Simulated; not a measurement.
# Nd2Mg4, PBE: a self-consistent calculation at fixed positions

Program: an electronic-structure code (development build), plane waves with its own PAW datasets. The cell is a known structure type with other elements put in, at an estimated volume. It was generated, and needn't be a real material.

## Input

Lengths are in Å, energies in eV and positions fractional. Keys for the starting density, mixing and convergence are left out.

```yaml
crystal:
  lattice:
    - [0.0, 4.331914, 4.331914]
    - [4.331914, 0.0, 4.331914]
    - [4.331914, 4.331914, 0.0]
  atoms:
    - { symbol: Nd, position: [0.0, 0.0, 0.0] }
    - { symbol: Nd, position: [0.25, 0.25, 0.25] }
    - { symbol: Mg, position: [0.625, 0.625, 0.625] }
    - { symbol: Mg, position: [0.125, 0.625, 0.625] }
    - { symbol: Mg, position: [0.625, 0.625, 0.125] }
    - { symbol: Mg, position: [0.625, 0.125, 0.625] }
kpoints:
  mp_grid: { grid: [4, 4, 4], shift: [0.0, 0.0, 0.0] }
magnetization:
  spin_polarized: false
scf:
  occupations: { method: fermi_dirac, width: 0.045 }
  lower_state_search: "off"
hamiltonian:
  pseudopotentials: { kind: paw }
  xc: pbe
basis:
  ecutwfc: 420
```

## Result

- Free energy: -22353.7639 eV per cell, -3725.6273 eV per atom (its zero depends on the PAW datasets)
- Energy extrapolated to zero smearing: -22353.5981 eV per cell
- Valence electrons: 68
- k-points at the start of the run: 8
- Spin: not polarised

Electrons near each atom are the smooth valence density's integral over a sphere (radii in Å: Nd 1.40, Mg 1.40). The spheres may overlap, only waves up to 11 Å⁻¹ are summed, and the values aren't ionic charges.

| Atom | Electrons |
|---|---|
| Nd 1 | 11.48 |
| Nd 2 | 11.48 |
| Mg 3 | 8.94 |
| Mg 4 | 8.94 |
| Mg 5 | 8.94 |
| Mg 6 | 8.94 |

Long-wave Fourier components of the smooth valence density, as its integral over the cell times exp(-iG·r), in electrons:

| h k l | d, Å | Re | Im |
|---|---|---|---|
| 0 0 1 | 5.002 | -1.89 | 1.89 |
| 0 1 0 | 5.002 | -1.89 | 1.89 |
| 1 0 0 | 5.002 | -1.89 | 1.89 |
| 1 1 1 | 5.002 | -1.89 | -1.89 |
| 0 1 -1 | 3.063 | 13.3 | 0.00 |
| 1 0 -1 | 3.063 | 13.3 | 0.00 |
| 1 1 2 | 3.063 | 13.3 | 0.00 |
| 1 2 1 | 3.063 | 13.3 | 0.00 |
| 1 -1 0 | 3.063 | 13.3 | 0.00 |
| 2 1 1 | 3.063 | 13.3 | 0.00 |
| 0 1 2 | 2.612 | 14.8 | 14.8 |
| 0 2 1 | 2.612 | 14.8 | 14.8 |
| 1 0 2 | 2.612 | 14.8 | 14.8 |
| 1 1 -1 | 2.612 | 14.8 | -14.8 |

This state isn't known to be the ground state.
